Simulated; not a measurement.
# CeGa2Ni2, r2SCAN: a self-consistent calculation at fixed positions

Program: an electronic-structure code (development build), plane waves with its own PAW datasets. The cell is a known structure type with other elements put in, then strained and with its atoms displaced. It was generated, and needn't be a real material.

## Input

Lengths are in Å, energies in eV and positions fractional. Keys for the starting density, mixing and convergence are left out.

```yaml
crystal:
  lattice:
    - [0.065084, 4.242581, -0.071655]
    - [4.131768, 0.065084, -0.083723]
    - [2.194115, 2.235729, -4.700233]
  atoms:
    - { symbol: Ce, position: [0.973544, 0.980825, 0.992147] }
    - { symbol: Ga, position: [0.379339, 0.386569, 0.232818] }
    - { symbol: Ga, position: [0.616483, 0.615378, 0.741735] }
    - { symbol: Ni, position: [0.755337, 0.318889, 0.485718] }
    - { symbol: Ni, position: [0.284264, 0.697037, 0.478834] }
kpoints:
  mp_grid: { grid: [5, 5, 4], shift: [0.0, 0.0, 0.0] }
magnetization:
  spin_polarized: true
scf:
  occupations: { method: fermi_dirac }
hamiltonian:
  pseudopotentials: { kind: paw }
  xc: r2scan
basis:
  ecutwfc: 500
```

## Result

- Free energy: -25862.6851 eV per cell, -5172.5370 eV per atom (its zero depends on the PAW datasets)
- Energy extrapolated to zero smearing: -25862.5992 eV per cell
- Valence electrons: 74
- k-points at the start of the run: 51
- Spin: collinear
- Total spin moment of the cell: about 0.8 μB

Electrons near each atom are the smooth valence density's integral over a sphere (radii in Å: Ce 1.40, Ga 1.40, Ni 1.38). The spheres may overlap, only waves up to 11 Å⁻¹ are summed, and the values aren't ionic charges. The spin moments are the program's own, from other spheres that don't overlap.

| Atom | Electrons | Spin moment, μB |
|---|---|---|
| Ce 1 | 9.35 | 0.71 |
| Ga 2 | 12.65 | 0.00 |
| Ga 3 | 12.64 | 0.00 |
| Ni 4 | 17.95 | -0.02 |
| Ni 5 | 17.94 | -0.03 |

Long-wave Fourier components of the smooth valence density, as the integral over the cell of the density times exp(-iG·r), in electrons:

| h k l | d, Å | Re | Im |
|---|---|---|---|
| 0 0 1 | 4.618 | -23.2 | -3.11 |
| 1 0 1 | 3.903 | -5.87 | 0.05 |
| 0 1 1 | 3.826 | 4.32 | 0.80 |
| 1 0 0 | 3.804 | -11.5 | 1.22 |
| 0 1 0 | 3.713 | -20.3 | 1.41 |
| 1 1 1 | 3.003 | -3.57 | 4.73 |
| 1 -1 0 | 2.914 | -1.68 | 2.33 |
| 1 1 2 | 2.581 | 26.0 | 2.24 |
| 1 0 2 | 2.532 | 13.2 | 2.71 |
| 0 1 2 | 2.517 | 4.52 | 0.72 |
| 1 -1 -1 | 2.470 | 24.2 | -4.00 |
| 1 -1 1 | 2.458 | 25.7 | 1.17 |
| 1 1 0 | 2.458 | 27.6 | -3.24 |
| 1 0 -1 | 2.452 | 16.1 | -0.99 |

This state isn't known to be the ground state. An open f shell has many self-consistent states, and a run often ends in a higher one.
